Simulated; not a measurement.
# CoC2N2S2, r2SCAN: a self-consistent calculation at fixed positions

Program: an electronic-structure code (development build), plane waves with its own PAW datasets. The cell matches entry 4330304 of the Crystallography Open Database, at 0.983 times its volume per atom.

## Input

Lengths are in Å, energies in eV and positions fractional. Keys for the starting density, mixing and convergence are left out.

```yaml
crystal:
  lattice:
    - [0.0, 3.704083, 0.0]
    - [5.268143, -1.852041, 0.0]
    - [1.675808, 0.0, -5.897821]
  atoms:
    - { symbol: Co, position: [0.0, 0.0, 0.0] }
    - { symbol: C, position: [0.76443, 0.52886, 0.78138] }
    - { symbol: C, position: [0.23557, 0.47114, 0.21862] }
    - { symbol: "N", position: [0.86195, 0.7239, 0.82706] }
    - { symbol: "N", position: [0.13805, 0.2761, 0.17294] }
    - { symbol: S, position: [0.61852, 0.23704, 0.73194] }
    - { symbol: S, position: [0.38148, 0.76296, 0.26806] }
kpoints:
  mp_grid: { grid: [5, 4, 3], shift: [0.0, 0.0, 0.5] }
magnetization:
  spin_polarized: false
scf:
  occupations: { method: fermi_dirac, width: 0.141 }
  lower_state_search: "off"
hamiltonian:
  pseudopotentials: { kind: paw }
  xc: r2scan
basis:
  ecutwfc: 500
```

## Result

- Free energy: -8214.1974 eV per cell, -1173.4568 eV per atom (its zero depends on the PAW datasets)
- Energy extrapolated to zero smearing: -8214.0713 eV per cell
- Valence electrons: 47
- k-points at the start of the run: 31
- Spin: not polarised

Electrons near each atom are the smooth valence density's integral over a sphere (radii in Å: Co 1.39, C 1.06, N 1.02, S 1.32). The spheres may overlap, only waves up to 11 Å⁻¹ are summed, and the values aren't ionic charges.

| Atom | Electrons |
|---|---|
| Co 1 | 16.49 |
| C 2 | 4.97 |
| C 3 | 4.97 |
| N 4 | 5.42 |
| N 5 | 5.42 |
| S 6 | 5.64 |
| S 7 | 5.64 |

Long-wave Fourier components of the smooth valence density, as its integral over the cell times exp(-iG·r), in electrons:

| h k l | d, Å | Re | Im |
|---|---|---|---|
| 0 0 1 | 5.898 | 19.9 | 0.00 |
| 0 1 0 | 5.067 | 8.06 | 0.00 |
| 0 1 1 | 4.499 | 12.4 | 0.00 |
| 1 0 0 | 3.479 | 14.0 | 0.00 |
| 1 -1 0 | 3.479 | 14.0 | 0.00 |
| 0 1 -1 | 3.410 | 12.8 | 0.00 |
| 1 0 1 | 3.128 | 2.50 | 0.00 |
| 1 -1 -1 | 3.128 | 2.50 | 0.00 |
| 0 0 2 | 2.949 | -0.07 | 0.00 |
| 0 1 2 | 2.919 | 9.79 | 0.00 |
| 1 0 -1 | 2.881 | 26.3 | 0.00 |
| 1 -1 1 | 2.881 | 26.3 | 0.00 |
| 0 2 1 | 2.600 | 13.9 | 0.00 |
| 0 2 0 | 2.534 | 5.46 | 0.00 |

This state isn't known to be the ground state.
